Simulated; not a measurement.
# AgNMn3, a composed functional: a self-consistent calculation at fixed positions

Program: an electronic-structure code (development build), plane waves with its own PAW datasets. The cell matches entry 1509463 of the Crystallography Open Database, at 0.973 times its volume per atom.

## Input

Lengths are in Å, energies in eV and positions fractional. Keys for the starting density, mixing and convergence are left out.

```yaml
crystal:
  lattice:
    - [3.982616, 0.0, 0.0]
    - [0.0, 3.982616, 0.0]
    - [0.0, 0.0, 3.982616]
  atoms:
    - { symbol: Ag, position: [0.0, 0.0, 0.0], spin: 0.0 }
    - { symbol: "N", position: [0.5, 0.5, 0.5], spin: 0.0 }
    - { symbol: Mn, position: [0.0, 0.5, 0.5], spin: 4.5 }
    - { symbol: Mn, position: [0.5, 0.0, 0.5], spin: -4.5 }
    - { symbol: Mn, position: [0.5, 0.5, 0.0], spin: 4.5 }
kpoints:
  mp_grid: { grid: [3, 3, 3], shift: [0, 0, 0] }
magnetization:
  spin_polarized: true
scf:
  occupations: { method: fermi_dirac }
hamiltonian:
  pseudopotentials: { kind: paw }
  xc:
    exchange: pbe
    correlation: pbe
    exx: [{ coeff: 0.366, omega: 0.693 }, { coeff: 0.108 }]
basis:
  ecutwfc: 420
```

## Result

The hybrid ran on the mesh above. Its free energy and density were then corrected to a 5×5×5 mesh, by adding the change that a PBE run showed between the two meshes.

- Free energy: -19673.8684 eV per cell, -3934.7737 eV per atom (its zero depends on the PAW datasets)
- Valence electrons: 69
- k-points at the start of the run: 6
- Spin: collinear
- Total spin moment of the cell: about 4.3 μB

Electrons near each atom are the smooth valence density's integral over a sphere (radii in Å: Ag 1.40, N 1.02, Mn 1.40). The spheres may overlap, only waves up to 11 Å⁻¹ are summed, and the values aren't ionic charges. The spin moments are the program's own, from other spheres that don't overlap.

| Atom | Electrons | Spin moment, μB |
|---|---|---|
| Ag 1 | 18.38 | 0.03 |
| N 2 | 5.19 | -0.04 |
| Mn 3 | 14.63 | 3.66 |
| Mn 4 | 14.67 | -3.56 |
| Mn 5 | 14.63 | 3.66 |

Long-wave Fourier components of the smooth valence density, as its integral over the cell times exp(-iG·r), in electrons:

| h k l | d, Å | Re | Im |
|---|---|---|---|
| 0 0 1 | 3.983 | -0.99 | 0.00 |
| 0 1 0 | 3.983 | -0.93 | 0.00 |
| 1 0 0 | 3.983 | -0.99 | 0.00 |
| 0 1 1 | 2.816 | 5.33 | 0.00 |
| 0 1 -1 | 2.816 | 5.33 | 0.00 |
| 1 0 1 | 2.816 | 5.33 | 0.00 |
| 1 0 -1 | 2.816 | 5.33 | 0.00 |
| 1 1 0 | 2.816 | 5.33 | 0.00 |
| 1 -1 0 | 2.816 | 5.33 | 0.00 |
| 1 1 1 | 2.299 | 32.9 | 0.00 |
| 1 1 -1 | 2.299 | 32.9 | 0.00 |
| 1 -1 1 | 2.299 | 32.9 | 0.00 |
| 1 -1 -1 | 2.299 | 32.9 | 0.00 |
| 0 0 2 | 1.991 | 33.0 | 0.00 |

This state isn't known to be the ground state.
